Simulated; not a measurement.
# RbClO4, a composed functional: a self-consistent calculation at fixed positions

Program: an electronic-structure code (development build), plane waves with its own PAW datasets. The cell is strained, with displaced atoms. It was generated, and needn't be a real material.

## Input

Lengths are in Å, energies in eV and positions fractional. Keys for the starting density, mixing and convergence are left out.

```yaml
crystal:
  lattice:
    - [-0.029422, 3.897488, 3.879175]
    - [3.789884, 0.016891, 3.832862]
    - [3.80143, 3.862721, 0.005345]
  atoms:
    - { symbol: Rb, position: [0.474537, 0.513056, 0.520697] }
    - { symbol: Cl, position: [0.997419, 0.992226, 0.021334] }
    - { symbol: O, position: [0.140035, 0.107545, 0.143471] }
    - { symbol: O, position: [0.607939, 0.139331, 0.121616] }
    - { symbol: O, position: [0.150808, 0.118855, 0.587704] }
    - { symbol: O, position: [0.118446, 0.624099, 0.102177] }
kpoints:
  mp_grid: { grid: [4, 4, 4], shift: [0.0, 0.0, 0.5] }
magnetization:
  spin_polarized: false
scf:
  occupations: { method: fermi_dirac }
  lower_state_search: "off"
hamiltonian:
  pseudopotentials: { kind: paw }
  xc:
    exchange: { pbe: { weight: 1.0, kappa: 0.93, mu: 0.2792 } }
    correlation: lda
basis:
  ecutwfc: 420
```

## Result

- Free energy: -6767.9330 eV per cell, -1127.9888 eV per atom (its zero depends on the PAW datasets)
- Energy extrapolated to zero smearing: -6767.9202 eV per cell
- Valence electrons: 40
- k-points at the start of the run: 32
- Spin: not polarised

Electrons near each atom are the smooth valence density's integral over a sphere (radii in Å: Rb 1.40, Cl 1.28, O 0.95). The spheres may overlap, only waves up to 11 Å⁻¹ are summed, and the values aren't ionic charges.

| Atom | Electrons |
|---|---|
| Rb 1 | 7.46 |
| Cl 2 | 7.12 |
| O 3 | 5.53 |
| O 4 | 5.47 |
| O 5 | 5.38 |
| O 6 | 5.59 |

Long-wave Fourier components of the smooth valence density, as its integral over the cell times exp(-iG·r), in electrons:

| h k l | d, Å | Re | Im |
|---|---|---|---|
| 1 0 0 | 4.482 | 4.84 | -9.49 |
| 1 1 1 | 4.436 | 4.33 | 9.01 |
| 0 0 1 | 4.429 | 5.27 | -7.90 |
| 0 1 0 | 4.411 | 6.17 | -6.48 |
| 1 0 1 | 3.871 | 8.50 | -0.10 |
| 1 1 0 | 3.853 | 8.74 | 0.69 |
| 0 1 1 | 3.810 | 6.94 | -1.59 |
| 2 1 1 | 2.749 | 6.14 | 1.19 |
| 1 0 -1 | 2.724 | 6.21 | 2.39 |
| 1 -1 0 | 2.722 | 5.86 | -1.77 |
| 0 1 -1 | 2.713 | 6.03 | 2.46 |
| 1 1 2 | 2.709 | 6.01 | -0.15 |
| 1 2 1 | 2.695 | 5.93 | -1.04 |
| 2 0 1 | 2.344 | -5.04 | -6.37 |

This state isn't known to be the ground state.
